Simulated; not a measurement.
# Ta8C4, PBE: a self-consistent calculation at fixed positions

Program: an electronic-structure code (development build), plane waves with its own PAW datasets. The cell is strained, with displaced atoms. It was generated, and needn't be a real material.

## Input

Lengths are in Å, energies in eV and positions fractional. Keys for the starting density, mixing and convergence are left out.

```yaml
crystal:
  lattice:
    - [4.639353, 2.679613, 0.013309]
    - [-3.133082, 5.428819, 0.001514]
    - [0.009995, 0.007163, 4.941553]
  atoms:
    - { symbol: Ta, position: [0.159737, 0.264335, 0.22075] }
    - { symbol: Ta, position: [0.198817, 0.775542, 0.22756] }
    - { symbol: Ta, position: [0.695457, 0.010845, 0.250843] }
    - { symbol: Ta, position: [0.684247, 0.508578, 0.286354] }
    - { symbol: Ta, position: [0.349167, 0.506136, 0.742421] }
    - { symbol: Ta, position: [0.356052, 0.015721, 0.750696] }
    - { symbol: Ta, position: [0.845393, 0.276264, 0.743779] }
    - { symbol: Ta, position: [0.810405, 0.746135, 0.748209] }
    - { symbol: C, position: [0.994824, 0.993039, 0.010753] }
    - { symbol: C, position: [0.976965, 0.518478, 0.017503] }
    - { symbol: C, position: [0.496217, 0.272615, 0.011909] }
    - { symbol: C, position: [0.472726, 0.746452, 0.989482] }
kpoints:
  mp_grid: { grid: [4, 3, 4], shift: [0.0, 0.5, 0.5] }
magnetization:
  spin_polarized: false
scf:
  occupations: { method: fermi_dirac }
  lower_state_search: "off"
hamiltonian:
  pseudopotentials: { kind: paw }
  xc: pbe
basis:
  ecutwfc: 420
```

## Result

- Free energy: -80466.2225 eV per cell, -6705.5185 eV per atom (its zero depends on the PAW datasets)
- Energy extrapolated to zero smearing: -80466.1578 eV per cell
- Valence electrons: 120
- k-points at the start of the run: 24
- Spin: not polarised

Electrons near each atom are the smooth valence density's integral over a sphere (radii in Å: Ta 1.40, C 1.06). The spheres may overlap, only waves up to 11 Å⁻¹ are summed, and the values aren't ionic charges.

| Atom | Electrons |
|---|---|
| Ta 1 | 11.58 |
| Ta 2 | 11.77 |
| Ta 3 | 11.46 |
| Ta 4 | 11.51 |
| Ta 5 | 11.52 |
| Ta 6 | 11.38 |
| Ta 7 | 11.41 |
| Ta 8 | 11.50 |
| C 9 | 4.21 |
| C 10 | 4.20 |
| C 11 | 4.13 |
| C 12 | 4.35 |

Long-wave Fourier components of the smooth valence density, as its integral over the cell times exp(-iG·r), in electrons:

| h k l | d, Å | Re | Im |
|---|---|---|---|
| 0 1 0 | 6.268 | -1.92 | -0.16 |
| 1 0 0 | 5.358 | -1.54 | 2.23 |
| 0 0 1 | 4.941 | 12.9 | -0.11 |
| 1 1 0 | 4.073 | -0.06 | -4.70 |
| 1 -1 0 | 4.072 | 0.00 | 0.86 |
| 0 1 1 | 3.881 | 1.85 | -2.03 |
| 0 1 -1 | 3.880 | 2.13 | 2.56 |
| 1 0 1 | 3.641 | 1.18 | -7.77 |
| 1 0 -1 | 3.623 | 2.62 | -0.61 |
| 1 1 1 | 3.149 | 0.33 | -2.14 |
| 1 -1 1 | 3.148 | 0.33 | 1.36 |
| 1 -1 -1 | 3.137 | -1.21 | -0.01 |
| 1 1 -1 | 3.137 | -0.88 | 4.20 |
| 0 2 0 | 3.134 | 0.59 | 2.03 |

This state isn't known to be the ground state.
